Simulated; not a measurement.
# CaCrO2, a composed functional: a self-consistent calculation at fixed positions

Program: an electronic-structure code (development build), plane waves with its own PAW datasets. The cell is a known structure type with other elements put in, at an estimated volume. It was generated, and needn't be a real material.

## Input

Lengths are in Å, energies in eV and positions fractional. Keys for the starting density, mixing and convergence are left out.

```yaml
crystal:
  lattice:
    - [3.89985974, 0.0, 0.0]
    - [0.0, 3.89985974, 0.0]
    - [0.0, 0.0, 3.36214926]
  atoms:
    - { symbol: Ca, position: [0.5, 0.5, 0.5] }
    - { symbol: Cr, position: [0.0, 0.0, 0.0], spin: 3.0 }
    - { symbol: O, position: [0.5, 0.0, 0.0] }
    - { symbol: O, position: [0.0, 0.5, 0.0] }
kpoints:
  mp_grid: { grid: [5, 5, 5], shift: [0, 0, 0] }
magnetization:
  spin_polarized: true
scf:
  occupations: { method: gaussian, width: 0.0235 }
hamiltonian:
  pseudopotentials: { kind: paw }
  xc: { exchange: pbesol, correlation: pbesol, exx: { coeff: 0.085 } }
basis:
  ecutwfc: 420
```

## Result

- Free energy: -6274.5787 eV per cell, -1568.6447 eV per atom (its zero depends on the PAW datasets)
- Energy extrapolated to zero smearing: -6274.5786 eV per cell
- Valence electrons: 36
- k-points at the start of the run: 18
- Spin: collinear
- Total spin moment of the cell: about 3.9 μB

Electrons near each atom are the smooth valence density's integral over a sphere (radii in Å: Ca 1.40, Cr 1.40, O 0.95). The spheres may overlap, only waves up to 11 Å⁻¹ are summed, and the values aren't ionic charges. The spin moments are the program's own, from other spheres that don't overlap.

| Atom | Electrons | Spin moment, μB |
|---|---|---|
| Ca 1 | 8.47 | 0.03 |
| Cr 2 | 13.95 | 2.70 |
| O 3 | 5.72 | 0.05 |
| O 4 | 5.72 | 0.05 |

Long-wave Fourier components of the smooth valence density, as its integral over the cell times exp(-iG·r), in electrons:

| h k l | d, Å | Re | Im |
|---|---|---|---|
| 0 1 0 | 3.900 | 3.95 | 0.00 |
| 1 0 0 | 3.900 | 3.95 | 0.00 |
| 0 0 1 | 3.362 | 13.5 | 0.00 |
| 1 1 0 | 2.758 | 5.53 | 0.00 |
| 1 -1 0 | 2.758 | 5.53 | 0.00 |
| 0 1 1 | 2.546 | 13.1 | 0.00 |
| 0 1 -1 | 2.546 | 13.1 | 0.00 |
| 1 0 1 | 2.546 | 13.1 | 0.00 |
| 1 0 -1 | 2.546 | 13.1 | 0.00 |
| 1 1 1 | 2.132 | -3.34 | 0.00 |
| 1 1 -1 | 2.132 | -3.34 | 0.00 |
| 1 -1 1 | 2.132 | -3.34 | 0.00 |
| 1 -1 -1 | 2.132 | -3.34 | 0.00 |
| 0 2 0 | 1.950 | 15.8 | 0.00 |

This state isn't known to be the ground state.
